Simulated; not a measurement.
# Th2O2S2, Hartree-Fock: a self-consistent calculation at fixed positions

Program: an electronic-structure code (development build), plane waves with its own PAW datasets. The cell is strained, with displaced atoms. It was generated, and needn't be a real material.

## Input

Lengths are in Å, energies in eV and positions fractional. Keys for the starting density, mixing and convergence are left out.

```yaml
crystal:
  lattice:
    - [3.968031, 0.095349, 0.008249]
    - [0.095349, 3.908447, -0.050035]
    - [0.014042, -0.085171, 6.57324]
  atoms:
    - { symbol: Th, position: [0.003275, 0.491885, 0.201039] }
    - { symbol: Th, position: [0.514295, 0.002675, 0.800626] }
    - { symbol: O, position: [0.014269, 0.995608, 0.005658] }
    - { symbol: O, position: [0.478036, 0.461643, 0.001081] }
    - { symbol: S, position: [0.010871, 0.472539, 0.661533] }
    - { symbol: S, position: [0.529034, 0.993169, 0.360053] }
kpoints:
  mp_grid: { grid: [3, 3, 2], shift: [0, 0, 0] }
magnetization:
  spin_polarized: false
scf:
  occupations: { method: fermi_dirac }
hamiltonian:
  pseudopotentials: { kind: paw }
  xc: hf
basis:
  ecutwfc: 420
```

## Result

The hybrid ran on the mesh above. Its free energy and density were then corrected to a 5×5×3 mesh, by adding the change that a PBE run showed between the two meshes.

- Free energy: -29064.0715 eV per cell, -4844.0119 eV per atom (its zero depends on the PAW datasets)
- Valence electrons: 48
- k-points at the start of the run: 10
- Spin: not polarised

Electrons near each atom are the smooth valence density's integral over a sphere (radii in Å: Th 1.40, O 0.95, S 1.32). The spheres may overlap, only waves up to 11 Å⁻¹ are summed, and the values aren't ionic charges.

| Atom | Electrons |
|---|---|
| Th 1 | 8.36 |
| Th 2 | 8.39 |
| O 3 | 5.97 |
| O 4 | 5.99 |
| S 5 | 5.66 |
| S 6 | 5.64 |

Long-wave Fourier components of the smooth valence density, as its integral over the cell times exp(-iG·r), in electrons:

| h k l | d, Å | Re | Im |
|---|---|---|---|
| 0 0 1 | 6.572 | 11.0 | 0.15 |
| 1 0 0 | 3.965 | 0.11 | -0.35 |
| 0 1 0 | 3.904 | 0.23 | -2.01 |
| 1 0 1 | 3.402 | 0.48 | -4.98 |
| 0 1 -1 | 3.395 | -0.64 | -4.33 |
| 1 0 -1 | 3.387 | 0.16 | 2.32 |
| 0 1 1 | 3.319 | 0.25 | 2.26 |
| 0 0 2 | 3.286 | 0.61 | -0.06 |
| 1 1 0 | 2.852 | -3.06 | 1.73 |
| 1 -1 0 | 2.717 | -1.79 | 0.55 |
| 1 1 -1 | 2.631 | 8.89 | 1.67 |
| 1 1 1 | 2.602 | 8.91 | 0.97 |
| 0 1 -2 | 2.547 | 1.08 | -7.00 |
| 1 0 2 | 2.536 | -1.20 | -7.89 |

This state isn't known to be the ground state.
